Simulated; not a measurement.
# Nb8P8, PBE: a self-consistent calculation at fixed positions

Program: an electronic-structure code (development build), plane waves with its own PAW datasets. The cell is a known structure type with other elements put in, then strained and with its atoms displaced. It was generated, and needn't be a real material.

## Input

Lengths are in Å, energies in eV and positions fractional. Keys for the starting density, mixing and convergence are left out.

```yaml
crystal:
  lattice:
    - [5.482256, -0.021113, -0.012197]
    - [-0.013054, 3.361525, 0.003242]
    - [-0.027395, 0.011776, 12.234999]
  atoms:
    - { symbol: Nb, position: [0.017299, 0.191742, 0.404732] }
    - { symbol: Nb, position: [0.438035, 0.685911, 0.90592] }
    - { symbol: Nb, position: [0.520549, 0.259468, 0.092204] }
    - { symbol: Nb, position: [0.92907, 0.765209, 0.579599] }
    - { symbol: Nb, position: [0.01411, 0.265466, 0.177467] }
    - { symbol: Nb, position: [0.459582, 0.690451, 0.678841] }
    - { symbol: Nb, position: [0.496336, 0.277622, 0.338595] }
    - { symbol: Nb, position: [0.99187, 0.718785, 0.833144] }
    - { symbol: P, position: [0.226622, 0.209726, 0.963936] }
    - { symbol: P, position: [0.343725, 0.722057, 0.469066] }
    - { symbol: P, position: [0.653429, 0.260766, 0.53296] }
    - { symbol: P, position: [0.821724, 0.795432, 0.041901] }
    - { symbol: P, position: [0.152803, 0.208196, 0.701934] }
    - { symbol: P, position: [0.354958, 0.790644, 0.178507] }
    - { symbol: P, position: [0.629705, 0.269382, 0.81667] }
    - { symbol: P, position: [0.868083, 0.715601, 0.311174] }
kpoints:
  mp_grid: { grid: [4, 5, 2], shift: [0.5, 0.5, 0.5] }
magnetization:
  spin_polarized: false
scf:
  occupations: { method: fermi_dirac }
  lower_state_search: "off"
hamiltonian:
  pseudopotentials: { kind: paw }
  xc: pbe
basis:
  ecutwfc: 420
```

## Result

- Free energy: -42465.0514 eV per cell, -2654.0657 eV per atom (its zero depends on the PAW datasets)
- Energy extrapolated to zero smearing: -42464.9277 eV per cell
- Valence electrons: 144
- k-points at the start of the run: 20
- Spin: not polarised

Electrons near each atom are the smooth valence density's integral over a sphere (radii in Å: Nb 1.40, P 1.39). The spheres may overlap, only waves up to 11 Å⁻¹ are summed, and the values aren't ionic charges.

| Atom | Electrons |
|---|---|
| Nb 1 | 12.29 |
| Nb 2 | 12.71 |
| Nb 3 | 12.47 |
| Nb 4 | 11.92 |
| Nb 5 | 11.77 |
| Nb 6 | 11.86 |
| Nb 7 | 11.73 |
| Nb 8 | 11.69 |
| P 9 | 5.78 |
| P 10 | 5.14 |
| P 11 | 5.37 |
| P 12 | 4.98 |
| P 13 | 5.27 |
| P 14 | 5.59 |
| P 15 | 5.55 |
| P 16 | 5.65 |

Long-wave Fourier components of the smooth valence density, as its integral over the cell times exp(-iG·r), in electrons:

| h k l | d, Å | Re | Im |
|---|---|---|---|
| 0 0 1 | 12.235 | -0.01 | -0.58 |
| 0 0 2 | 6.117 | -2.42 | 3.21 |
| 1 0 0 | 5.482 | -2.15 | -3.46 |
| 1 0 -1 | 5.011 | -13.0 | -2.12 |
| 1 0 1 | 4.995 | -9.44 | -6.99 |
| 1 0 -2 | 4.092 | -5.69 | 1.40 |
| 0 0 3 | 4.078 | -3.11 | -2.08 |
| 1 0 2 | 4.074 | 2.59 | 4.05 |
| 0 1 0 | 3.361 | -5.41 | -0.80 |
| 1 0 -3 | 3.279 | -16.8 | -5.13 |
| 1 0 3 | 3.265 | -18.2 | 1.65 |
| 0 1 1 | 3.243 | -34.4 | -4.51 |
| 0 1 -1 | 3.240 | 28.1 | 4.22 |
| 0 0 4 | 3.059 | -24.2 | -0.19 |

This state isn't known to be the ground state.
